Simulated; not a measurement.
# Zn2Te2, PBE: a self-consistent calculation at fixed positions

Program: an electronic-structure code (development build), plane waves with its own PAW datasets. The cell is strained, with displaced atoms. It was generated, and needn't be a real material.

## Input

Lengths are in Å, energies in eV and positions fractional. Keys for the starting density, mixing and convergence are left out.

```yaml
crystal:
  lattice:
    - [-3.008448, -0.003963, 3.035179]
    - [3.026788, -0.006364, 3.053519]
    - [-0.002401, 6.042746, -0.010327]
  atoms:
    - { symbol: Zn, position: [0.983352, 0.030704, 0.997588] }
    - { symbol: Zn, position: [0.504357, 0.470702, 0.521662] }
    - { symbol: Te, position: [0.012174, 0.029194, 0.552369] }
    - { symbol: Te, position: [0.480242, 0.570246, 0.018549] }
kpoints:
  mp_grid: { grid: [4, 4, 3], shift: [0.0, 0.0, 0.5] }
magnetization:
  spin_polarized: false
scf:
  occupations: { method: fermi_dirac }
  lower_state_search: "off"
hamiltonian:
  pseudopotentials: { kind: paw }
  xc: pbe
basis:
  ecutwfc: 420
```

## Result

- Free energy: -20598.3198 eV per cell, -5149.5800 eV per atom (its zero depends on the PAW datasets)
- Energy extrapolated to zero smearing: -20598.2878 eV per cell
- Valence electrons: 56
- k-points at the start of the run: 26
- Spin: not polarised

Electrons near each atom are the smooth valence density's integral over a sphere (radii in Å: Zn 1.40, Te 1.40). The spheres may overlap, only waves up to 11 Å⁻¹ are summed, and the values aren't ionic charges.

| Atom | Electrons |
|---|---|
| Zn 1 | 10.93 |
| Zn 2 | 10.88 |
| Te 3 | 14.06 |
| Te 4 | 14.04 |

Long-wave Fourier components of the smooth valence density, as the integral over the cell of the density times exp(-iG·r), in electrons:

| h k l | d, Å | Re | Im |
|---|---|---|---|
| 0 0 1 | 6.043 | 0.74 | 4.47 |
| 0 1 0 | 4.299 | 0.93 | -0.74 |
| 1 0 0 | 4.273 | 0.01 | -1.11 |
| 0 1 -1 | 3.508 | -3.15 | 2.85 |
| 0 1 1 | 3.498 | -0.27 | 9.72 |
| 1 0 -1 | 3.492 | -2.57 | -3.41 |
| 1 0 1 | 3.486 | -2.44 | 3.73 |
| 1 1 0 | 3.044 | 34.9 | -4.78 |
| 0 0 2 | 3.021 | 33.1 | -9.90 |
| 1 -1 0 | 3.018 | 33.6 | 6.71 |
| 1 1 -1 | 2.723 | 0.14 | -5.47 |
| 1 1 1 | 2.715 | 0.65 | 0.46 |
| 1 -1 1 | 2.700 | -0.55 | 10.7 |
| 1 -1 -1 | 2.699 | -1.36 | 4.50 |

This state isn't known to be the ground state.
